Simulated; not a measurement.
# SnZnP3, revPBE: a self-consistent calculation at fixed positions

Program: an electronic-structure code (development build), plane waves with its own PAW datasets. The cell is a known structure type with other elements put in, at an estimated volume. It was generated, and needn't be a real material.

## Input

Lengths are in Å, energies in eV and positions fractional. Keys for the starting density, mixing and convergence are left out.

```yaml
crystal:
  lattice:
    - [4.630932, 0.0, 0.0]
    - [0.0, 4.630932, 0.0]
    - [0.0, 0.0, 4.630932]
  atoms:
    - { symbol: Sn, position: [0.5, 0.5, 0.5] }
    - { symbol: Zn, position: [0.0, 0.0, 0.0] }
    - { symbol: P, position: [0.5, 0.5, 0.0] }
    - { symbol: P, position: [0.0, 0.5, 0.5] }
    - { symbol: P, position: [0.5, 0.0, 0.5] }
kpoints:
  mp_grid: { grid: [4, 4, 4], shift: [0.0, 0.0, 0.0] }
magnetization:
  spin_polarized: false
scf:
  occupations: { method: cold, width: 0.0511 }
  lower_state_search: "off"
hamiltonian:
  pseudopotentials: { kind: paw }
  xc: revpbe
basis:
  ecutwfc: 420
```

## Result

- Free energy: -11619.6789 eV per cell, -2323.9358 eV per atom (its zero depends on the PAW datasets)
- Energy extrapolated to zero smearing: -11619.6783 eV per cell
- Valence electrons: 41
- k-points at the start of the run: 10
- Spin: not polarised

Electrons near each atom are the smooth valence density's integral over a sphere (radii in Å: Sn 1.40, Zn 1.40, P 1.39). The spheres may overlap, only waves up to 11 Å⁻¹ are summed, and the values aren't ionic charges.

| Atom | Electrons |
|---|---|
| Sn 1 | 13.15 |
| Zn 2 | 10.68 |
| P 3 | 4.53 |
| P 4 | 4.53 |
| P 5 | 4.53 |

Long-wave Fourier components of the smooth valence density, as its integral over the cell times exp(-iG·r), in electrons:

| h k l | d, Å | Re | Im |
|---|---|---|---|
| 0 0 1 | 4.631 | -3.94 | 0.00 |
| 0 1 0 | 4.631 | -3.94 | 0.00 |
| 1 0 0 | 4.631 | -3.94 | 0.00 |
| 0 1 1 | 3.275 | 15.4 | 0.00 |
| 0 1 -1 | 3.275 | 15.4 | 0.00 |
| 1 0 1 | 3.275 | 15.4 | 0.00 |
| 1 0 -1 | 3.275 | 15.4 | 0.00 |
| 1 1 0 | 3.275 | 15.4 | 0.00 |
| 1 -1 0 | 3.275 | 15.4 | 0.00 |
| 1 1 1 | 2.674 | 4.33 | 0.00 |
| 1 1 -1 | 2.674 | 4.33 | 0.00 |
| 1 -1 1 | 2.674 | 4.33 | 0.00 |
| 1 -1 -1 | 2.674 | 4.33 | 0.00 |
| 0 0 2 | 2.316 | 15.8 | 0.00 |

This state isn't known to be the ground state.
